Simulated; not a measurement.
# Si2Mo6, PBE +U: a self-consistent calculation at fixed positions

Program: an electronic-structure code (development build), plane waves with its own PAW datasets. The cell matches entry 1538778 of the Crystallography Open Database, at 1.006 times its volume per atom.

## Input

Lengths are in Å, energies in eV and positions fractional. Keys for the starting density, mixing and convergence are left out.

```yaml
crystal:
  lattice:
    - [4.89504096, 0.0, 0.0]
    - [0.0, 4.89504096, 0.0]
    - [0.0, 0.0, 4.89504096]
  atoms:
    - { symbol: Si, position: [0.0, 0.0, 0.0] }
    - { symbol: Si, position: [0.5, 0.5, 0.5] }
    - { symbol: Mo, position: [0.25, 0.0, 0.5], spin: 2, spin_axis: [0.0, 0.0, 1.0] }
    - { symbol: Mo, position: [0.5, 0.75, 0.0], spin: 2, spin_axis: [0.0, 0.0, 1.0] }
    - { symbol: Mo, position: [0.75, 0.0, 0.5], spin: 2, spin_axis: [0.0, 0.0, 1.0] }
    - { symbol: Mo, position: [0.5, 0.25, 0.0], spin: 2, spin_axis: [0.0, 0.0, 1.0] }
    - { symbol: Mo, position: [0.0, 0.5, 0.75], spin: 2, spin_axis: [0.0, 0.0, 1.0] }
    - { symbol: Mo, position: [0.0, 0.5, 0.25], spin: 2, spin_axis: [0.0, 0.0, 1.0] }
kpoints:
  mp_grid: { grid: [4, 4, 4], shift: [0.0, 0.0, 0.0] }
magnetization:
  noncollinear: true
  spin_orbit: false
scf:
  occupations: { method: fermi_dirac, width: 0.1255 }
hamiltonian:
  pseudopotentials: { kind: paw }
  xc: pbe
  hubbard:
    projectors: all-electron-ortho-atomic
    sites: [{ species: Mo, l: d, u_eff: 3.16 }]
basis:
  ecutwfc: 420
```

## Result

- Free energy: -30986.9325 eV per cell, -3873.3666 eV per atom (its zero depends on the PAW datasets)
- Energy extrapolated to zero smearing: -30986.8161 eV per cell
- Valence electrons: 92
- k-points at the start of the run: 18
- Spin: spinor wavefunctions, with every site's spin moment under 0.01 μB

Electrons near each atom are the smooth valence density's integral over a sphere (radii in Å: Si 1.40, Mo 1.40). The spheres may overlap, only waves up to 11 Å⁻¹ are summed, and the values aren't ionic charges.

| Atom | Electrons |
|---|---|
| Si 1 | 3.74 |
| Si 2 | 3.74 |
| Mo 3 | 13.01 |
| Mo 4 | 13.01 |
| Mo 5 | 13.01 |
| Mo 6 | 13.01 |
| Mo 7 | 13.01 |
| Mo 8 | 13.01 |

Eigenvalues of the Hubbard occupation matrices (spin and orbital together):

- Mo 3 4d: 0.49 0.49 0.49 0.49 0.55 0.55 0.56 0.56 0.62 0.62
- Mo 4 4d: 0.49 0.49 0.49 0.49 0.55 0.55 0.56 0.56 0.62 0.62
- Mo 5 4d: 0.49 0.49 0.49 0.49 0.55 0.55 0.56 0.56 0.62 0.62
- Mo 6 4d: 0.49 0.49 0.49 0.49 0.55 0.55 0.56 0.56 0.62 0.62
- Mo 7 4d: 0.49 0.49 0.49 0.49 0.55 0.55 0.56 0.56 0.62 0.62
- Mo 8 4d: 0.49 0.49 0.49 0.49 0.55 0.55 0.56 0.56 0.62 0.62

Long-wave Fourier components of the smooth valence density, as its integral over the cell times exp(-iG·r), in electrons:

| h k l | d, Å | Re | Im |
|---|---|---|---|
| 0 1 1 | 3.461 | -14.7 | 0.00 |
| 0 1 -1 | 3.461 | -14.7 | 0.00 |
| 1 0 1 | 3.461 | -14.7 | 0.00 |
| 1 0 -1 | 3.461 | -14.7 | 0.00 |
| 1 1 0 | 3.461 | -14.7 | 0.00 |
| 1 -1 0 | 3.461 | -14.7 | 0.00 |
| 0 0 2 | 2.447 | 13.1 | 0.00 |
| 0 2 0 | 2.447 | 13.1 | 0.00 |
| 2 0 0 | 2.447 | 13.1 | 0.00 |
| 0 1 2 | 2.189 | 20.2 | 0.00 |
| 0 1 -2 | 2.189 | 20.2 | 0.00 |
| 0 2 1 | 2.189 | -20.2 | 0.00 |
| 0 2 -1 | 2.189 | -20.2 | 0.00 |
| 1 0 2 | 2.189 | -20.2 | 0.00 |

This state isn't known to be the ground state.
